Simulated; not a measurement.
# NaCrSe2, revPBE0: a self-consistent calculation at fixed positions

Program: an electronic-structure code (development build), plane waves with its own PAW datasets. The cell is a known structure type with other elements put in, then strained and with its atoms displaced. It was generated, and needn't be a real material.

## Input

Lengths are in Å, energies in eV and positions fractional. Keys for the starting density, mixing and convergence are left out.

```yaml
crystal:
  lattice:
    - [1.881045, 3.240096, 0.031878]
    - [-1.856195, 3.225749, 0.053394]
    - [-0.047614, -2.065284, 6.603584]
  atoms:
    - { symbol: Na, position: [0.544262, 0.509425, 0.494013], spin: 0.0 }
    - { symbol: Cr, position: [0.945835, 0.042734, 0.979273], spin: 3.0 }
    - { symbol: Se, position: [0.277801, 0.28099, 0.817457], spin: 0.0 }
    - { symbol: Se, position: [0.819024, 0.684, 0.208597], spin: 0.0 }
kpoints:
  mp_grid: { grid: [6, 6, 3], shift: [0, 0, 0] }
magnetization:
  spin_polarized: true
scf:
  occupations: { method: fermi_dirac }
hamiltonian:
  pseudopotentials: { kind: paw }
  xc: revpbe0
basis:
  ecutwfc: 420
```

## Result

- Free energy: -15818.3490 eV per cell, -3954.5873 eV per atom (its zero depends on the PAW datasets)
- Energy extrapolated to zero smearing: -15818.3490 eV per cell
- Valence electrons: 55
- k-points at the start of the run: 56
- Spin: collinear
- Total spin moment of the cell: about 3.0 μB

Electrons near each atom are the smooth valence density's integral over a sphere (radii in Å: Na 1.40, Cr 1.40, Se 1.40). The spheres may overlap, only waves up to 11 Å⁻¹ are summed, and the values aren't ionic charges. The spin moments are the program's own, from other spheres that don't overlap.

| Atom | Electrons | Spin moment, μB |
|---|---|---|
| Na 1 | 8.31 | 0.00 |
| Cr 2 | 13.41 | 2.79 |
| Se 3 | 15.36 | -0.08 |
| Se 4 | 15.20 | -0.09 |

Long-wave Fourier components of the smooth valence density, as the integral over the cell of the density times exp(-iG·r), in electrons:

| h k l | d, Å | Re | Im |
|---|---|---|---|
| 0 0 1 | 6.630 | 14.1 | 0.47 |
| 0 0 2 | 3.315 | -1.39 | 6.01 |
| 1 0 0 | 3.206 | 5.39 | 4.21 |
| 0 1 0 | 3.195 | -4.26 | -2.92 |
| 1 1 -1 | 3.177 | -0.39 | 2.36 |
| 1 1 0 | 3.098 | -5.76 | 2.71 |
| 1 0 -1 | 3.083 | -3.68 | 4.30 |
| 0 1 -1 | 3.046 | -6.37 | -8.58 |
| 0 1 1 | 2.735 | 31.4 | -0.89 |
| 1 0 1 | 2.722 | 32.5 | -4.99 |
| 1 1 -2 | 2.677 | 31.9 | -4.70 |
| 1 1 1 | 2.542 | -6.98 | 6.12 |
| 1 0 -2 | 2.511 | -11.4 | 4.81 |
| 0 1 -2 | 2.476 | -5.80 | -5.22 |

This state isn't known to be the ground state.
